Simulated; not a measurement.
# OsF6Cs2, r2SCAN: a self-consistent calculation at fixed positions

Program: an electronic-structure code (development build), plane waves with its own PAW datasets. The cell is disordered. It was generated, and needn't be a real material.

## Input

Lengths are in Å, energies in eV and positions fractional. Keys for the starting density, mixing and convergence are left out.

```yaml
crystal:
  lattice:
    - [6.292926, 0.572646, -0.20294]
    - [-0.699786, 5.892634, 0.554716]
    - [-0.077817, -0.366919, 4.969238]
  atoms:
    - { symbol: Os, position: [0.97012, 0.522696, 0.952096] }
    - { symbol: F, position: [0.886901, 0.854947, 0.733173] }
    - { symbol: F, position: [0.028914, 0.282079, 0.576648] }
    - { symbol: F, position: [0.749764, 0.858656, 0.059646] }
    - { symbol: F, position: [0.853827, 0.787983, 0.394097] }
    - { symbol: F, position: [0.810342, 0.274224, 0.243356] }
    - { symbol: F, position: [0.659764, 0.990634, 0.369145] }
    - { symbol: Cs, position: [0.483892, 0.533867, 0.58627] }
    - { symbol: Cs, position: [0.24595, 0.029467, 0.074794] }
kpoints:
  mp_grid: { grid: [3, 3, 4], shift: [0.5, 0.0, 0.5] }
magnetization:
  spin_polarized: false
scf:
  occupations: { method: fermi_dirac }
  lower_state_search: "off"
hamiltonian:
  pseudopotentials: { kind: paw }
  xc: r2scan
basis:
  ecutwfc: 500
```

## Result

- Free energy: -27613.1391 eV per cell, -3068.1266 eV per atom (its zero depends on the PAW datasets)
- Energy extrapolated to zero smearing: -27612.9545 eV per cell
- Valence electrons: 76
- k-points at the start of the run: 18
- Spin: not polarised

Electrons near each atom are the smooth valence density's integral over a sphere (radii in Å: Os 1.40, F 0.96, Cs 1.40). The spheres may overlap, only waves up to 11 Å⁻¹ are summed, and the values aren't ionic charges.

| Atom | Electrons |
|---|---|
| Os 1 | 14.10 |
| F 2 | 6.57 |
| F 3 | 6.60 |
| F 4 | 6.57 |
| F 5 | 6.58 |
| F 6 | 6.57 |
| F 7 | 6.62 |
| Cs 8 | 6.68 |
| Cs 9 | 6.68 |

Long-wave Fourier components of the smooth valence density, as its integral over the cell times exp(-iG·r), in electrons:

| h k l | d, Å | Re | Im |
|---|---|---|---|
| 1 0 0 | 6.310 | 21.6 | 22.2 |
| 0 1 0 | 5.956 | 0.72 | 6.00 |
| 0 0 1 | 4.975 | 2.62 | -4.04 |
| 1 -1 0 | 4.396 | 1.87 | 6.29 |
| 1 1 0 | 4.270 | -17.2 | 4.94 |
| 1 0 -1 | 4.013 | -0.47 | -8.78 |
| 0 1 1 | 3.857 | -7.47 | -6.03 |
| 1 0 1 | 3.809 | 16.4 | 3.63 |
| 0 1 -1 | 3.781 | -0.30 | 14.1 |
| 1 -1 -1 | 3.383 | -12.2 | -17.7 |
| 1 1 -1 | 3.275 | -9.77 | -1.57 |
| 1 -1 1 | 3.212 | -7.65 | -2.99 |
| 1 1 1 | 3.206 | -9.05 | -3.05 |
| 2 0 0 | 3.155 | 1.23 | 11.2 |

This state isn't known to be the ground state.
